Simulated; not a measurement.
# Ba2CaOsO6, PBE: a self-consistent calculation at fixed positions

Program: an electronic-structure code (development build), plane waves with its own PAW datasets. The cell is strained, with displaced atoms. It was generated, and needn't be a real material.

## Input

Lengths are in Å, energies in eV and positions fractional. Keys for the starting density, mixing and convergence are left out.

```yaml
crystal:
  lattice:
    - [-0.062891, 4.251057, 4.250562]
    - [4.09887, -0.073602, 4.261274]
    - [4.093184, 4.256083, -0.067917]
  atoms:
    - { symbol: Ba, position: [0.263976, 0.255615, 0.239849] }
    - { symbol: Ba, position: [0.733474, 0.743757, 0.767784] }
    - { symbol: Ca, position: [0.521904, 0.475638, 0.506529] }
    - { symbol: Os, position: [0.999553, 0.974333, 0.015495] }
    - { symbol: O, position: [0.734247, 0.236263, 0.249111] }
    - { symbol: O, position: [0.203719, 0.796555, 0.254752] }
    - { symbol: O, position: [0.242118, 0.756899, 0.767323] }
    - { symbol: O, position: [0.75204, 0.243817, 0.760405] }
    - { symbol: O, position: [0.240252, 0.223875, 0.772225] }
    - { symbol: O, position: [0.759454, 0.777781, 0.207809] }
kpoints:
  mp_grid: { grid: [4, 4, 4], shift: [0.5, 0.0, 0.0] }
magnetization:
  spin_polarized: false
scf:
  occupations: { method: fermi_dirac }
  lower_state_search: "off"
hamiltonian:
  pseudopotentials: { kind: paw }
  xc: pbe
basis:
  ecutwfc: 420
```

## Result

- Free energy: -28512.0794 eV per cell, -2851.2079 eV per atom (its zero depends on the PAW datasets)
- Energy extrapolated to zero smearing: -28511.9526 eV per cell
- Valence electrons: 82
- k-points at the start of the run: 32
- Spin: not polarised

Electrons near each atom are the smooth valence density's integral over a sphere (radii in Å: Ba 1.40, Ca 1.40, Os 1.40, O 0.95). The spheres may overlap, only waves up to 11 Å⁻¹ are summed, and the values aren't ionic charges.

| Atom | Electrons |
|---|---|
| Ba 1 | 7.35 |
| Ba 2 | 7.34 |
| Ca 3 | 9.01 |
| Os 4 | 15.31 |
| O 5 | 5.66 |
| O 6 | 5.65 |
| O 7 | 5.67 |
| O 8 | 5.63 |
| O 9 | 5.60 |
| O 10 | 5.70 |

Long-wave Fourier components of the smooth valence density, as its integral over the cell times exp(-iG·r), in electrons:

| h k l | d, Å | Re | Im |
|---|---|---|---|
| 0 1 0 | 4.922 | 8.48 | 0.38 |
| 0 0 1 | 4.913 | 8.75 | -0.71 |
| 1 0 0 | 4.909 | 5.53 | 1.33 |
| 1 1 1 | 4.810 | 7.08 | 1.05 |
| 1 0 1 | 4.289 | 18.0 | -2.25 |
| 1 1 0 | 4.289 | 18.3 | 3.08 |
| 0 1 1 | 4.127 | 17.8 | 0.87 |
| 0 1 -1 | 3.061 | 13.0 | 5.57 |
| 2 1 1 | 3.005 | 12.2 | -0.76 |
| 1 -1 0 | 2.999 | 12.6 | -5.68 |
| 1 0 -1 | 2.994 | 12.3 | 1.60 |
| 1 2 1 | 2.954 | 11.9 | 0.13 |
| 1 1 2 | 2.950 | 12.0 | 0.97 |
| 1 -1 1 | 2.599 | 2.40 | -0.75 |

This state isn't known to be the ground state.
